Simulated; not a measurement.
# SrH2As2, BLYP: a self-consistent calculation at fixed positions

Program: an electronic-structure code (development build), plane waves with its own PAW datasets. The cell is a known structure type with other elements put in, at an estimated volume. It was generated, and needn't be a real material.

## Input

Lengths are in Å, energies in eV and positions fractional. Keys for the starting density, mixing and convergence are left out.

```yaml
crystal:
  lattice:
    - [1.860413, 3.222329, 0.0]
    - [-1.860413, 3.222329, 0.0]
    - [0.0, -2.148219, 7.884778]
  atoms:
    - { symbol: Sr, position: [0.0, 0.0, 0.0] }
    - { symbol: H, position: [0.2086, 0.2086, 0.6258] }
    - { symbol: H, position: [0.7914, 0.7914, 0.3742] }
    - { symbol: As, position: [0.40736, 0.40736, 0.22208] }
    - { symbol: As, position: [0.59264, 0.59264, 0.77792] }
kpoints:
  mp_grid: { grid: [6, 6, 3], shift: [0.0, 0.0, 0.0] }
magnetization:
  spin_polarized: false
scf:
  occupations: { method: fermi_dirac, width: 0.1206 }
  lower_state_search: "off"
hamiltonian:
  pseudopotentials: { kind: paw }
  xc: blyp
basis:
  ecutwfc: 420
```

## Result

- Free energy: -13316.4304 eV per cell, -2663.2861 eV per atom (its zero depends on the PAW datasets)
- Energy extrapolated to zero smearing: -13316.3402 eV per cell
- Valence electrons: 42
- k-points at the start of the run: 34
- Spin: not polarised

Electrons near each atom are the smooth valence density's integral over a sphere (radii in Å: Sr 1.40, H 0.66, As 1.40). The spheres may overlap, only waves up to 11 Å⁻¹ are summed, and the values aren't ionic charges.

| Atom | Electrons |
|---|---|
| Sr 1 | 8.44 |
| H 2 | 0.44 |
| H 3 | 0.44 |
| As 4 | 13.94 |
| As 5 | 13.94 |

Long-wave Fourier components of the smooth valence density, as its integral over the cell times exp(-iG·r), in electrons:

| h k l | d, Å | Re | Im |
|---|---|---|---|
| 0 0 1 | 7.885 | 12.2 | 0.00 |
| 0 0 2 | 3.942 | -15.8 | 0.00 |
| 0 1 0 | 3.193 | -12.2 | 0.00 |
| 1 1 -1 | 3.193 | -12.2 | 0.00 |
| 1 0 0 | 3.193 | -12.2 | 0.00 |
| 0 1 -1 | 3.109 | 11.9 | 0.00 |
| 1 0 -1 | 3.109 | 11.9 | 0.00 |
| 1 1 0 | 3.109 | 11.9 | 0.00 |
| 0 1 1 | 2.829 | -8.42 | 0.00 |
| 1 1 -2 | 2.829 | -8.42 | 0.00 |
| 1 0 1 | 2.829 | -8.42 | 0.00 |
| 0 1 -2 | 2.663 | 23.0 | 0.00 |
| 1 0 -2 | 2.663 | 23.0 | 0.00 |
| 1 1 1 | 2.663 | 23.0 | 0.00 |

This state isn't known to be the ground state.
